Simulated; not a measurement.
# Zn5Tl4, PBEsol: a self-consistent calculation at fixed positions

Program: an electronic-structure code (development build), plane waves with its own PAW datasets. The cell is a known structure type with other elements put in, at an estimated volume, with no exact symmetry. It was generated, and needn't be a real material.

## Input

Lengths are in Å, energies in eV and positions fractional. Keys for the starting density, mixing and convergence are left out.

```yaml
crystal:
  lattice:
    - [-0.1029062, -0.0506162, 3.77668861]
    - [4.94814786, -5.22855837, 1.81608732]
    - [5.28919646, 5.46670078, -2.10048485]
  atoms:
    - { symbol: Zn, position: [0.386407, 0.018773, 0.67975] }
    - { symbol: Zn, position: [0.34199, 0.374221, 0.996348] }
    - { symbol: Zn, position: [0.676186, 0.012851, 0.356664] }
    - { symbol: Zn, position: [0.668078, 0.65715, 0.996523] }
    - { symbol: Tl, position: [0.97922, 0.343766, 0.369766] }
    - { symbol: Tl, position: [0.419697, 0.631991, 0.37475] }
    - { symbol: Tl, position: [0.992596, 0.687525, 0.626529] }
    - { symbol: Tl, position: [0.643941, 0.335781, 0.659161] }
    - { symbol: Zn, position: [0.911783, 0.027003, 0.974054] }
kpoints:
  mp_grid: { grid: [5, 3, 3], shift: [0.0, 0.0, 0.5] }
magnetization:
  spin_polarized: false
scf:
  occupations: { method: methfessel_paxton, width: 0.2206 }
  lower_state_search: "off"
hamiltonian:
  pseudopotentials: { kind: paw }
  xc: pbesol
basis:
  ecutwfc: 420
```

## Result

- Free energy: -61581.9111 eV per cell, -6842.4346 eV per atom (its zero depends on the PAW datasets)
- Energy extrapolated to zero smearing: -61581.9099 eV per cell
- Valence electrons: 112
- k-points at the start of the run: 23
- Spin: not polarised

Electrons near each atom are the smooth valence density's integral over a sphere (radii in Å: Zn 1.40, Tl 1.40). The spheres may overlap, only waves up to 11 Å⁻¹ are summed, and the values aren't ionic charges.

| Atom | Electrons |
|---|---|
| Zn 1 | 11.07 |
| Zn 2 | 10.95 |
| Zn 3 | 10.93 |
| Zn 4 | 10.93 |
| Tl 5 | 11.48 |
| Tl 6 | 11.54 |
| Tl 7 | 11.49 |
| Tl 8 | 11.42 |
| Zn 9 | 10.89 |

Long-wave Fourier components of the smooth valence density, as its integral over the cell times exp(-iG·r), in electrons:

| h k l | d, Å | Re | Im |
|---|---|---|---|
| 0 0 1 | 7.537 | -8.68 | 5.02 |
| 0 1 0 | 7.209 | -5.17 | -3.02 |
| 0 1 -1 | 5.317 | 0.09 | -5.26 |
| 0 1 1 | 5.109 | 0.97 | 3.64 |
| 0 0 2 | 3.769 | 15.2 | 6.49 |
| 0 2 0 | 3.605 | 9.50 | -5.13 |
| 1 0 -1 | 3.602 | -3.20 | 2.16 |
| 1 1 -1 | 3.583 | 5.33 | 3.68 |
| 1 0 0 | 3.527 | -8.71 | 11.2 |
| 1 1 0 | 3.478 | 0.02 | 6.08 |
| 0 1 -2 | 3.396 | -10.8 | 2.36 |
| 0 2 -1 | 3.304 | 4.55 | 2.30 |
| 0 1 2 | 3.287 | -6.34 | 4.70 |
| 0 2 1 | 3.203 | 2.77 | -1.70 |

This state isn't known to be the ground state.
